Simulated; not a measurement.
# Ba3Cd2Sb4, PBE0: a self-consistent calculation at fixed positions

Program: an electronic-structure code (development build), plane waves with its own PAW datasets. The cell matches entry 4306710 of the Crystallography Open Database, at 1.028 times its volume per atom.

## Input

Lengths are in Å, energies in eV and positions fractional. Keys for the starting density, mixing and convergence are left out.

```yaml
crystal:
  lattice:
    - [0.0, 4.912504, 0.0]
    - [9.000001, -2.456252, 0.0]
    - [2.931809, 0.0, -7.17917]
  atoms:
    - { symbol: Ba, position: [0.14194, 0.28388, 0.40969] }
    - { symbol: Ba, position: [0.85806, 0.71612, 0.59031] }
    - { symbol: Ba, position: [0.0, 0.0, 0.0] }
    - { symbol: Cd, position: [0.33167, 0.66334, 0.97174] }
    - { symbol: Cd, position: [0.66833, 0.33666, 0.02826] }
    - { symbol: Sb, position: [0.20771, 0.41542, 0.80346] }
    - { symbol: Sb, position: [0.79229, 0.58458, 0.19654] }
    - { symbol: Sb, position: [0.49775, 0.9955, 0.68486] }
    - { symbol: Sb, position: [0.50225, 0.0045, 0.31514] }
kpoints:
  mp_grid: { grid: [3, 1, 2], shift: [0, 0, 0] }
magnetization:
  spin_polarized: false
scf:
  occupations: { method: fermi_dirac, width: 0.0648 }
hamiltonian:
  pseudopotentials: { kind: paw }
  xc: pbe0
basis:
  ecutwfc: 420
```

## Result

The hybrid ran on the mesh above. Its free energy and density were then corrected to a 4×2×3 mesh, by adding the change that a PBE run showed between the two meshes.

- Free energy: -60334.7313 eV per cell, -6703.8590 eV per atom (its zero depends on the PAW datasets)
- Valence electrons: 130
- k-points at the start of the run: 4
- Spin: not polarised

Electrons near each atom are the smooth valence density's integral over a sphere (radii in Å: Ba 1.40, Cd 1.40, Sb 1.40). The spheres may overlap, only waves up to 11 Å⁻¹ are summed, and the values aren't ionic charges.

| Atom | Electrons |
|---|---|
| Ba 1 | 7.33 |
| Ba 2 | 7.33 |
| Ba 3 | 7.36 |
| Cd 4 | 18.69 |
| Cd 5 | 18.69 |
| Sb 6 | 13.17 |
| Sb 7 | 13.17 |
| Sb 8 | 13.18 |
| Sb 9 | 13.18 |

Long-wave Fourier components of the smooth valence density, as its integral over the cell times exp(-iG·r), in electrons:

| h k l | d, Å | Re | Im |
|---|---|---|---|
| 0 1 0 | 8.332 | -10.9 | 0.00 |
| 0 0 1 | 7.179 | 29.0 | 0.00 |
| 0 1 1 | 6.873 | -28.0 | 0.00 |
| 1 0 0 | 4.712 | -20.0 | 0.00 |
| 1 -1 0 | 4.712 | -20.0 | 0.00 |
| 0 1 -1 | 4.640 | -24.5 | 0.00 |
| 0 2 1 | 4.396 | -18.6 | 0.00 |
| 0 2 0 | 4.166 | 13.8 | 0.00 |
| 1 0 1 | 4.148 | 16.3 | 0.00 |
| 1 -1 -1 | 4.148 | 16.3 | 0.00 |
| 0 1 2 | 3.871 | -4.74 | 0.00 |
| 1 0 -1 | 3.759 | -25.0 | 0.00 |
| 1 -1 1 | 3.759 | -25.0 | 0.00 |
| 1 1 0 | 3.680 | -8.71 | 0.00 |

This state isn't known to be the ground state.
